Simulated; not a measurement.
# Zr4S4Ge4, PBE: a self-consistent calculation at fixed positions

Program: an electronic-structure code (development build), plane waves with its own PAW datasets. The cell is strained, with displaced atoms. It was generated, and needn't be a real material.

## Input

Lengths are in Å, energies in eV and positions fractional. Keys for the starting density, mixing and convergence are left out.

```yaml
crystal:
  lattice:
    - [7.422575, 0.097648, -0.037282]
    - [0.048824, 3.611331, 0.031546]
    - [-0.041225, 0.069764, 8.219277]
  atoms:
    - { symbol: Zr, position: [0.00742, 0.530049, 0.268851] }
    - { symbol: Zr, position: [0.514768, 0.492059, 0.262813] }
    - { symbol: Zr, position: [0.26163, 0.027815, 0.71705] }
    - { symbol: Zr, position: [0.772465, 0.014087, 0.725659] }
    - { symbol: S, position: [0.994415, 0.527499, 0.610409] }
    - { symbol: S, position: [0.493366, 0.477726, 0.620389] }
    - { symbol: S, position: [0.261518, 0.006571, 0.370512] }
    - { symbol: S, position: [0.750363, 0.979942, 0.387453] }
    - { symbol: Ge, position: [0.991851, 0.021352, 0.013837] }
    - { symbol: Ge, position: [0.495948, 0.997764, 0.995785] }
    - { symbol: Ge, position: [0.250823, 0.485638, 0.990616] }
    - { symbol: Ge, position: [0.732295, 0.497958, 0.012429] }
kpoints:
  mp_grid: { grid: [3, 5, 3], shift: [0.5, 0.5, 0.0] }
magnetization:
  spin_polarized: false
scf:
  occupations: { method: fermi_dirac }
  lower_state_search: "off"
hamiltonian:
  pseudopotentials: { kind: paw }
  xc: pbe
basis:
  ecutwfc: 420
```

## Result

- Free energy: -37536.5727 eV per cell, -3128.0477 eV per atom (its zero depends on the PAW datasets)
- Energy extrapolated to zero smearing: -37536.5265 eV per cell
- Valence electrons: 128
- k-points at the start of the run: 23
- Spin: not polarised

Electrons near each atom are the smooth valence density's integral over a sphere (radii in Å: Zr 1.40, S 1.32, Ge 1.40). The spheres may overlap, only waves up to 11 Å⁻¹ are summed, and the values aren't ionic charges.

| Atom | Electrons |
|---|---|
| Zr 1 | 9.97 |
| Zr 2 | 10.02 |
| Zr 3 | 9.96 |
| Zr 4 | 9.94 |
| S 5 | 5.43 |
| S 6 | 5.42 |
| S 7 | 5.39 |
| S 8 | 5.41 |
| Ge 9 | 13.20 |
| Ge 10 | 13.29 |
| Ge 11 | 13.19 |
| Ge 12 | 13.28 |

Long-wave Fourier components of the smooth valence density, as its integral over the cell times exp(-iG·r), in electrons:

| h k l | d, Å | Re | Im |
|---|---|---|---|
| 0 0 1 | 8.218 | 30.9 | -1.57 |
| 1 0 0 | 7.420 | -1.16 | 0.64 |
| 1 0 -1 | 5.536 | -3.68 | 1.01 |
| 1 0 1 | 5.479 | 0.00 | -0.25 |
| 0 0 2 | 4.109 | 15.6 | -4.20 |
| 2 0 0 | 3.710 | 0.46 | 1.56 |
| 1 0 -2 | 3.611 | -3.59 | 2.30 |
| 0 1 0 | 3.610 | -0.04 | -2.87 |
| 1 0 2 | 3.579 | 0.92 | -1.61 |
| 2 0 -1 | 3.395 | 5.91 | 16.3 |
| 2 0 1 | 3.368 | -3.73 | -19.4 |
| 0 1 1 | 3.327 | 1.69 | 14.7 |
| 0 1 -1 | 3.284 | -3.61 | -19.2 |
| 1 1 0 | 3.281 | -0.31 | 1.05 |

This state isn't known to be the ground state.
